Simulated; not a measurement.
# WN4, a composed functional: a self-consistent calculation at fixed positions

Program: an electronic-structure code (development build), plane waves with its own PAW datasets. The system is an isolated atom, molecule or cluster in a periodic box.

## Input

Lengths are in Å, energies in eV and positions fractional. Keys for the starting density, mixing and convergence are left out.

```yaml
crystal:
  lattice:
    - [13.373712, 0.0, 0.0]
    - [0.0, 13.373712, 0.0]
    - [0.0, 0.0, 13.373712]
  atoms:
    - { symbol: W, position: [0.5, 0.5, 0.5], spin: 1 }
    - { symbol: "N", position: [0.595127787, 0.595127787, 0.595127787] }
    - { symbol: "N", position: [0.595127787, 0.404872213, 0.404872213] }
    - { symbol: "N", position: [0.404872213, 0.595127787, 0.404872213] }
    - { symbol: "N", position: [0.404872213, 0.404872213, 0.595127787] }
kpoints:
  mp_grid: { grid: [1, 1, 1], shift: [0.0, 0.0, 0.0] }
magnetization:
  spin_polarized: true
scf:
  occupations: { method: fermi_dirac }
hamiltonian:
  pseudopotentials: { kind: paw }
  xc: { exchange: r2scan, correlation: pbe }
basis:
  ecutwfc: 500
```

## Result

- Free energy: -11918.2560 eV per cell, -2383.6512 eV per atom (its zero depends on the PAW datasets)
- Energy extrapolated to zero smearing: -11918.2560 eV per cell
- Valence electrons: 34
- k-points at the start of the run: 1
- Spin: collinear
- Total spin moment of the cell: about -6.0 μB

Electrons near each atom are the smooth valence density's integral over a sphere (radii in Å: W 1.40, N 1.02). The spheres may overlap, only waves up to 11 Å⁻¹ are summed, and the values aren't ionic charges. The spin moments are the program's own, from other spheres that don't overlap.

| Atom | Electrons | Spin moment, μB |
|---|---|---|
| W 1 | 12.12 | 1.14 |
| N 2 | 4.29 | -1.58 |
| N 3 | 4.29 | -1.58 |
| N 4 | 4.29 | -1.58 |
| N 5 | 4.29 | -1.58 |

Long-wave Fourier components of the smooth valence density, as its integral over the cell times exp(-iG·r), in electrons:

| h k l | d, Å | Re | Im |
|---|---|---|---|
| 0 0 1 | 13.374 | -29.5 | 0.00 |
| 0 1 0 | 13.374 | -29.5 | 0.00 |
| 1 0 0 | 13.374 | -29.5 | 0.00 |
| 0 1 1 | 9.457 | 25.8 | 0.00 |
| 0 1 -1 | 9.457 | 25.8 | 0.00 |
| 1 0 1 | 9.457 | 25.8 | 0.00 |
| 1 0 -1 | 9.457 | 25.8 | 0.00 |
| 1 1 0 | 9.457 | 25.8 | 0.00 |
| 1 -1 0 | 9.457 | 25.8 | 0.00 |
| 1 1 1 | 7.721 | -22.8 | -3.49 |
| 1 1 -1 | 7.721 | -22.8 | 3.49 |
| 1 -1 1 | 7.721 | -22.8 | 3.49 |
| 1 -1 -1 | 7.721 | -22.8 | -3.49 |
| 0 0 2 | 6.687 | 18.4 | 0.00 |

This state isn't known to be the ground state.
